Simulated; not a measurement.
# Mn4Al, r2SCAN: a self-consistent calculation at fixed positions

Program: an electronic-structure code (development build), plane waves with its own PAW datasets. The system is an isolated atom, molecule or cluster in a periodic box.

## Input

Lengths are in Å, energies in eV and positions fractional. Keys for the starting density, mixing and convergence are left out.

```yaml
crystal:
  lattice:
    - [16.396968, 0.0, 0.0]
    - [0.0, 16.396968, 0.0]
    - [0.0, 0.0, 16.396968]
  atoms:
    - { symbol: Mn, position: [0.634777692, 0.449323588, 0.42267004], spin: 4.5 }
    - { symbol: Mn, position: [0.365222308, 0.449323588, 0.57732996], spin: 4.5 }
    - { symbol: Al, position: [0.5, 0.5, 0.5] }
    - { symbol: Mn, position: [0.365222308, 0.449323588, 0.42267004], spin: 4.5 }
    - { symbol: Mn, position: [0.634777692, 0.449323588, 0.57732996], spin: 4.5 }
kpoints:
  mp_grid: { grid: [1, 1, 1], shift: [0.0, 0.0, 0.0] }
magnetization:
  spin_polarized: true
scf:
  occupations: { method: fermi_dirac }
hamiltonian:
  pseudopotentials: { kind: paw }
  xc: r2scan
basis:
  ecutwfc: 500
```

## Result

- Free energy: -16145.5089 eV per cell, -3229.1018 eV per atom (its zero depends on the PAW datasets)
- Energy extrapolated to zero smearing: -16145.5025 eV per cell
- Valence electrons: 63
- k-points at the start of the run: 1
- Spin: collinear
- Total spin moment of the cell: about 19.0 μB

Electrons near each atom are the smooth valence density's integral over a sphere (radii in Å: Mn 1.40, Al 1.40). The spheres may overlap, only waves up to 11 Å⁻¹ are summed, and the values aren't ionic charges. The spin moments are the program's own, from other spheres that don't overlap.

| Atom | Electrons | Spin moment, μB |
|---|---|---|
| Mn 1 | 13.81 | 4.28 |
| Mn 2 | 13.81 | 4.28 |
| Al 3 | 1.94 | -0.27 |
| Mn 4 | 13.81 | 4.28 |
| Mn 5 | 13.81 | 4.28 |

Long-wave Fourier components of the smooth valence density, as its integral over the cell times exp(-iG·r), in electrons:

| h k l | d, Å | Re | Im |
|---|---|---|---|
| 0 0 1 | 16.397 | -55.1 | 0.00 |
| 0 1 0 | 16.397 | -58.9 | -18.4 |
| 1 0 0 | 16.397 | -42.0 | 0.00 |
| 0 1 1 | 11.594 | 51.5 | 16.1 |
| 0 1 -1 | 11.594 | 51.5 | 16.1 |
| 1 0 1 | 11.594 | 36.8 | 0.00 |
| 1 0 -1 | 11.594 | 36.8 | 0.00 |
| 1 1 0 | 11.594 | 39.3 | 12.0 |
| 1 -1 0 | 11.594 | 39.3 | -12.0 |
| 1 1 1 | 9.467 | -34.4 | -10.5 |
| 1 1 -1 | 9.467 | -34.4 | -10.5 |
| 1 -1 1 | 9.467 | -34.4 | 10.5 |
| 1 -1 -1 | 9.467 | -34.4 | 10.5 |
| 0 0 2 | 8.198 | 34.4 | 0.00 |

This state isn't known to be the ground state.
